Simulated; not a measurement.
# Zr2Br2, RPBE: a self-consistent calculation at fixed positions

Program: an electronic-structure code (development build), plane waves with its own PAW datasets. The cell is a known structure type with other elements put in, at an estimated volume, with no exact symmetry. It was generated, and needn't be a real material.

## Input

Lengths are in Å, energies in eV and positions fractional. Keys for the starting density, mixing and convergence are left out.

```yaml
crystal:
  lattice:
    - [3.61538469, 0.10820804, 0.11797239]
    - [-1.7139811, 2.92200566, -0.11066127]
    - [-1.46134223, 0.77855204, 9.99527483]
  atoms:
    - { symbol: Zr, position: [0.103338, 0.721244, 0.618963] }
    - { symbol: Zr, position: [0.766991, 0.189192, 0.347986] }
    - { symbol: Br, position: [0.44405, 0.741597, 0.166711] }
    - { symbol: Br, position: [0.692586, 0.423289, 0.84557] }
kpoints:
  mp_grid: { grid: [6, 6, 2], shift: [0.0, 0.5, 0.0] }
magnetization:
  spin_polarized: false
scf:
  occupations: { method: methfessel_paxton, width: 0.0583 }
  lower_state_search: "off"
hamiltonian:
  pseudopotentials: { kind: paw }
  xc: rpbe
basis:
  ecutwfc: 420
```

## Result

- Free energy: -13962.3010 eV per cell, -3490.5752 eV per atom (its zero depends on the PAW datasets)
- Energy extrapolated to zero smearing: -13962.3013 eV per cell
- Valence electrons: 38
- k-points at the start of the run: 36
- Spin: not polarised

Electrons near each atom are the smooth valence density's integral over a sphere (radii in Å: Zr 1.40, Br 1.40). The spheres may overlap, only waves up to 11 Å⁻¹ are summed, and the values aren't ionic charges.

| Atom | Electrons |
|---|---|
| Zr 1 | 9.77 |
| Zr 2 | 10.02 |
| Br 3 | 6.30 |
| Br 4 | 6.09 |

Long-wave Fourier components of the smooth valence density, as its integral over the cell times exp(-iG·r), in electrons:

| h k l | d, Å | Re | Im |
|---|---|---|---|
| 0 0 1 | 10.051 | -7.72 | -1.76 |
| 0 0 2 | 5.025 | -6.47 | 0.05 |
| 0 0 3 | 3.350 | 3.52 | 4.18 |
| 1 0 0 | 3.167 | 1.60 | 4.41 |
| 1 0 -1 | 3.080 | -9.99 | -4.08 |
| 1 -1 0 | 2.983 | -10.6 | -1.27 |
| 0 1 0 | 2.967 | -1.38 | 1.85 |
| 1 0 1 | 2.964 | -1.62 | 4.30 |
| 1 -1 -1 | 2.963 | -3.97 | -0.67 |
| 0 1 1 | 2.895 | -6.48 | -4.68 |
| 0 1 -1 | 2.799 | 2.67 | 3.67 |
| 1 -1 1 | 2.767 | 13.4 | 2.55 |
| 1 0 -2 | 2.764 | 12.5 | 0.00 |
| 1 -1 -2 | 2.720 | 3.39 | -1.16 |

This state isn't known to be the ground state.
